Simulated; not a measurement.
# Co4B4, PBE: a self-consistent calculation at fixed positions

Program: an electronic-structure code (development build), plane waves with its own PAW datasets. The cell is strained, with displaced atoms. It was generated, and needn't be a real material.

## Input

Lengths are in Å, energies in eV and positions fractional. Keys for the starting density, mixing and convergence are left out.

```yaml
crystal:
  lattice:
    - [3.970387, -0.012562, 0.028074]
    - [-0.016683, 5.313042, 0.042295]
    - [0.023516, 0.026677, 3.347039]
  atoms:
    - { symbol: Co, position: [0.112978, 0.211129, 0.230186] }
    - { symbol: Co, position: [0.852294, 0.825221, 0.761825] }
    - { symbol: Co, position: [0.608867, 0.313755, 0.75814] }
    - { symbol: Co, position: [0.378443, 0.727922, 0.228883] }
    - { symbol: B, position: [0.654682, 0.039862, 0.270653] }
    - { symbol: B, position: [0.327422, 0.960084, 0.710621] }
    - { symbol: B, position: [0.157144, 0.471879, 0.748474] }
    - { symbol: B, position: [0.821922, 0.560738, 0.243805] }
kpoints:
  mp_grid: { grid: [5, 4, 5], shift: [0.5, 0.0, 0.5] }
magnetization:
  spin_polarized: false
scf:
  occupations: { method: fermi_dirac }
  lower_state_search: "off"
hamiltonian:
  pseudopotentials: { kind: paw }
  xc: pbe
basis:
  ecutwfc: 420
```

## Result

- Free energy: -21129.5005 eV per cell, -2641.1876 eV per atom (its zero depends on the PAW datasets)
- Energy extrapolated to zero smearing: -21129.4480 eV per cell
- Valence electrons: 80
- k-points at the start of the run: 51
- Spin: not polarised

Electrons near each atom are the smooth valence density's integral over a sphere (radii in Å: Co 1.39, B 1.15). The spheres may overlap, only waves up to 11 Å⁻¹ are summed, and the values aren't ionic charges.

| Atom | Electrons |
|---|---|
| Co 1 | 17.16 |
| Co 2 | 17.30 |
| Co 3 | 17.17 |
| Co 4 | 17.41 |
| B 5 | 3.04 |
| B 6 | 3.00 |
| B 7 | 2.87 |
| B 8 | 2.89 |

Long-wave Fourier components of the smooth valence density, as the integral over the cell of the density times exp(-iG·r), in electrons:

| h k l | d, Å | Re | Im |
|---|---|---|---|
| 0 1 0 | 5.312 | 2.66 | 0.29 |
| 1 0 0 | 3.970 | -2.09 | 1.28 |
| 0 0 1 | 3.346 | 4.55 | 0.13 |
| 1 -1 0 | 3.190 | 9.47 | 3.19 |
| 1 1 0 | 3.170 | 7.24 | -1.91 |
| 0 1 1 | 2.852 | 0.52 | -0.23 |
| 0 1 -1 | 2.811 | -0.87 | 0.92 |
| 0 2 0 | 2.656 | -33.2 | 8.97 |
| 1 0 1 | 2.577 | -28.2 | -2.99 |
| 1 0 -1 | 2.541 | 28.5 | 1.44 |
| 1 1 1 | 2.326 | -29.8 | 0.30 |
| 1 -1 1 | 2.311 | 27.6 | 6.24 |
| 1 -1 -1 | 2.307 | -25.4 | -3.63 |
| 1 1 -1 | 2.278 | 30.7 | -2.33 |

This state isn't known to be the ground state. Spin polarisation was switched off, and a magnetic state may lie much lower.
